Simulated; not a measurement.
# CaNiY2O5, a composed functional: a self-consistent calculation at fixed positions

Program: an electronic-structure code (development build), plane waves with its own PAW datasets. The cell is a known structure type with other elements put in, at an estimated volume. It was generated, and needn't be a real material.

## Input

Lengths are in Å, energies in eV and positions fractional. Keys for the starting density, mixing and convergence are left out.

```yaml
crystal:
  lattice:
    - [0.0, 5.680251, 0.0]
    - [3.706804, 0.0, 0.0]
    - [1.853402, 2.840125, -5.576813]
  atoms:
    - { symbol: Ca, position: [0.0, 0.0, 0.0] }
    - { symbol: Ni, position: [0.5, 0.5, 0.0] }
    - { symbol: "Y", position: [0.7025, 0.2025, 0.595] }
    - { symbol: "Y", position: [0.2975, 0.7975, 0.405] }
    - { symbol: O, position: [0.111, 0.3512, 0.2976] }
    - { symbol: O, position: [0.5914, 0.3512, 0.2976] }
    - { symbol: O, position: [0.889, 0.6488, 0.7024] }
    - { symbol: O, position: [0.4086, 0.6488, 0.7024] }
    - { symbol: O, position: [0.5, 0.0, 0.0] }
kpoints:
  mp_grid: { grid: [2, 3, 2], shift: [0, 0, 0] }
magnetization:
  spin_polarized: false
scf:
  occupations: { method: fermi_dirac }
hamiltonian:
  pseudopotentials: { kind: paw }
  xc: { preset: r2scan0, exx: 0.193 }
basis:
  ecutwfc: 500
```

## Result

The hybrid ran on the mesh above. Its free energy and density were then corrected to a 4×5×3 mesh, by adding the change that an r2SCAN run showed between the two meshes.

- Free energy: -18237.3697 eV per cell, -2026.3744 eV per atom (its zero depends on the PAW datasets)
- Valence electrons: 80
- k-points at the start of the run: 6
- Spin: not polarised

Electrons near each atom are the smooth valence density's integral over a sphere (radii in Å: Ca 1.40, Ni 1.38, Y 1.40, O 0.95). The spheres may overlap, only waves up to 11 Å⁻¹ are summed, and the values aren't ionic charges.

| Atom | Electrons |
|---|---|
| Ca 1 | 8.18 |
| Ni 2 | 18.21 |
| Y 3 | 9.05 |
| Y 4 | 9.05 |
| O 5 | 5.74 |
| O 6 | 5.74 |
| O 7 | 5.74 |
| O 8 | 5.74 |
| O 9 | 5.87 |

Long-wave Fourier components of the smooth valence density, as its integral over the cell times exp(-iG·r), in electrons:

| h k l | d, Å | Re | Im |
|---|---|---|---|
| 0 0 1 | 5.577 | 9.24 | 0.00 |
| 1 0 0 | 5.062 | -19.5 | 0.00 |
| 1 0 1 | 5.062 | -19.5 | 0.00 |
| 0 1 0 | 3.518 | -11.6 | 0.00 |
| 0 1 1 | 3.518 | -11.6 | 0.00 |
| 1 0 -1 | 3.111 | -2.98 | 0.00 |
| 1 0 2 | 3.111 | -2.98 | 0.00 |
| 1 1 1 | 3.104 | 4.81 | 0.00 |
| 1 -1 0 | 3.104 | 4.81 | 0.00 |
| 2 0 1 | 2.840 | 15.0 | 0.00 |
| 0 0 2 | 2.788 | 11.7 | 0.00 |
| 1 1 0 | 2.712 | 21.2 | 0.00 |
| 1 1 2 | 2.712 | 21.2 | 0.00 |
| 1 -1 1 | 2.712 | 21.2 | 0.00 |

This state isn't known to be the ground state.
